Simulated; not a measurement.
# K2In2Te4, PBE: a self-consistent calculation at fixed positions

Program: an electronic-structure code (development build), plane waves with its own PAW datasets. The cell is disordered. It was generated, and needn't be a real material.

## Input

Lengths are in Å, energies in eV and positions fractional. Keys for the starting density, mixing and convergence are left out.

```yaml
crystal:
  lattice:
    - [7.565118, 0.932398, 0.171083]
    - [0.704033, 7.225543, -0.588561]
    - [0.522055, 0.674457, 5.53067]
  atoms:
    - { symbol: K, position: [0.86094, 0.968518, 0.304453] }
    - { symbol: K, position: [0.393069, 0.830322, 0.269698] }
    - { symbol: In, position: [0.469293, 0.330899, 0.241495] }
    - { symbol: In, position: [0.482672, 0.121518, 0.752793] }
    - { symbol: Te, position: [0.949084, 0.403513, 0.062319] }
    - { symbol: Te, position: [0.110157, 0.261524, 0.544204] }
    - { symbol: Te, position: [0.094569, 0.729657, 0.777916] }
    - { symbol: Te, position: [0.744787, 0.559306, 0.602055] }
kpoints:
  mp_grid: { grid: [3, 3, 3], shift: [0.5, 0.5, 0.0] }
magnetization:
  spin_polarized: false
scf:
  occupations: { method: fermi_dirac }
  lower_state_search: "off"
hamiltonian:
  pseudopotentials: { kind: paw }
  xc: pbe
basis:
  ecutwfc: 420
```

## Result

- Free energy: -42191.6585 eV per cell, -5273.9573 eV per atom (its zero depends on the PAW datasets)
- Energy extrapolated to zero smearing: -42191.5590 eV per cell
- Valence electrons: 108
- k-points at the start of the run: 14
- Spin: not polarised

Electrons near each atom are the smooth valence density's integral over a sphere (radii in Å: K 1.40, In 1.40, Te 1.40). The spheres may overlap, only waves up to 11 Å⁻¹ are summed, and the values aren't ionic charges.

| Atom | Electrons |
|---|---|
| K 1 | 7.85 |
| K 2 | 7.83 |
| In 3 | 11.32 |
| In 4 | 11.32 |
| Te 5 | 13.93 |
| Te 6 | 14.01 |
| Te 7 | 14.00 |
| Te 8 | 13.96 |

Long-wave Fourier components of the smooth valence density, as the integral over the cell of the density times exp(-iG·r), in electrons:

| h k l | d, Å | Re | Im |
|---|---|---|---|
| 1 0 0 | 7.390 | 12.2 | -0.72 |
| 0 1 0 | 7.111 | -13.8 | -12.6 |
| 1 1 0 | 5.768 | -16.3 | -4.93 |
| 0 0 1 | 5.548 | -11.5 | 5.96 |
| 1 0 1 | 4.722 | 5.39 | 7.82 |
| 1 -1 0 | 4.656 | -8.90 | -15.8 |
| 0 1 1 | 4.420 | -11.1 | 0.04 |
| 0 1 -1 | 4.329 | 6.60 | 4.13 |
| 1 1 1 | 4.245 | 1.61 | -1.13 |
| 1 0 -1 | 4.197 | -0.60 | -9.84 |
| 1 1 -1 | 3.791 | 6.75 | 19.6 |
| 2 0 0 | 3.695 | 21.0 | 1.56 |
| 1 -1 1 | 3.682 | -2.73 | -10.1 |
| 2 1 0 | 3.605 | 5.57 | -13.1 |

This state isn't known to be the ground state.
